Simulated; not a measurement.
# O2S6Na6P2, a composed functional: a self-consistent calculation at fixed positions

Program: an electronic-structure code (development build), plane waves with its own PAW datasets. The cell is disordered. It was generated, and needn't be a real material.

## Input

Lengths are in Å, energies in eV and positions fractional. Keys for the starting density, mixing and convergence are left out.

```yaml
crystal:
  lattice:
    - [6.684045, -0.053308, -0.778371]
    - [-0.229833, 6.093929, 0.176523]
    - [0.800997, 0.985121, 8.453729]
  atoms:
    - { symbol: O, position: [0.24907, 0.577787, 0.58461] }
    - { symbol: O, position: [0.06176, 0.375111, 0.475481] }
    - { symbol: S, position: [0.878592, 0.974164, 0.828484] }
    - { symbol: S, position: [0.238426, 0.89391, 0.01647] }
    - { symbol: Na, position: [0.947932, 0.594835, 0.201191] }
    - { symbol: Na, position: [0.592129, 0.121242, 0.145] }
    - { symbol: Na, position: [0.930779, 0.454252, 0.752057] }
    - { symbol: Na, position: [0.263045, 0.996548, 0.637088] }
    - { symbol: S, position: [0.011244, 0.189372, 0.066005] }
    - { symbol: S, position: [0.537036, 0.253323, 0.809885] }
    - { symbol: S, position: [0.618663, 0.634565, 0.976345] }
    - { symbol: S, position: [0.548166, 0.650097, 0.687289] }
    - { symbol: P, position: [0.245106, 0.90555, 0.310524] }
    - { symbol: P, position: [0.262119, 0.496262, 0.972676] }
    - { symbol: Na, position: [0.500333, 0.51012, 0.365483] }
    - { symbol: Na, position: [0.807746, 0.960715, 0.489828] }
kpoints:
  mp_grid: { grid: [3, 3, 2], shift: [0.0, 0.0, 0.0] }
magnetization:
  spin_polarized: false
scf:
  occupations: { method: fermi_dirac }
  lower_state_search: "off"
hamiltonian:
  pseudopotentials: { kind: paw }
  xc: { exchange: { pbe: 0.48, rpbe: 0.52 }, correlation: pbe }
basis:
  ecutwfc: 420
```

## Result

- Free energy: -16995.8701 eV per cell, -1062.2419 eV per atom (its zero depends on the PAW datasets)
- Energy extrapolated to zero smearing: -16995.7028 eV per cell
- Valence electrons: 112
- k-points at the start of the run: 10
- Spin: not polarised

Electrons near each atom are the smooth valence density's integral over a sphere (radii in Å: O 0.95, S 1.32, Na 1.40, P 1.39). The spheres may overlap, only waves up to 11 Å⁻¹ are summed, and the values aren't ionic charges.

| Atom | Electrons |
|---|---|
| O 1 | 5.30 |
| O 2 | 5.31 |
| S 3 | 5.05 |
| S 4 | 5.10 |
| Na 5 | 8.26 |
| Na 6 | 8.25 |
| Na 7 | 8.26 |
| Na 8 | 8.23 |
| S 9 | 5.11 |
| S 10 | 5.06 |
| S 11 | 5.11 |
| S 12 | 5.08 |
| P 13 | 4.05 |
| P 14 | 4.12 |
| Na 15 | 8.18 |
| Na 16 | 8.17 |

Long-wave Fourier components of the smooth valence density, as the integral over the cell of the density times exp(-iG·r), in electrons:

| h k l | d, Å | Re | Im |
|---|---|---|---|
| 0 0 1 | 8.463 | -1.66 | 4.98 |
| 1 0 0 | 6.721 | 3.29 | -1.84 |
| 0 1 0 | 6.034 | -6.12 | 1.95 |
| 1 0 -1 | 5.303 | -3.90 | 3.88 |
| 0 1 1 | 5.273 | 3.57 | -3.72 |
| 1 0 1 | 5.223 | 0.73 | 7.63 |
| 0 1 -1 | 4.619 | 1.85 | -4.30 |
| 1 -1 0 | 4.596 | -4.99 | 2.25 |
| 1 1 0 | 4.391 | 1.25 | -0.71 |
| 1 -1 -1 | 4.253 | -3.14 | -12.1 |
| 0 0 2 | 4.231 | 0.47 | -9.71 |
| 1 1 1 | 4.051 | 6.83 | -0.66 |
| 1 -1 1 | 3.855 | -9.29 | -8.49 |
| 1 1 -1 | 3.760 | -11.0 | -1.42 |

This state isn't known to be the ground state.
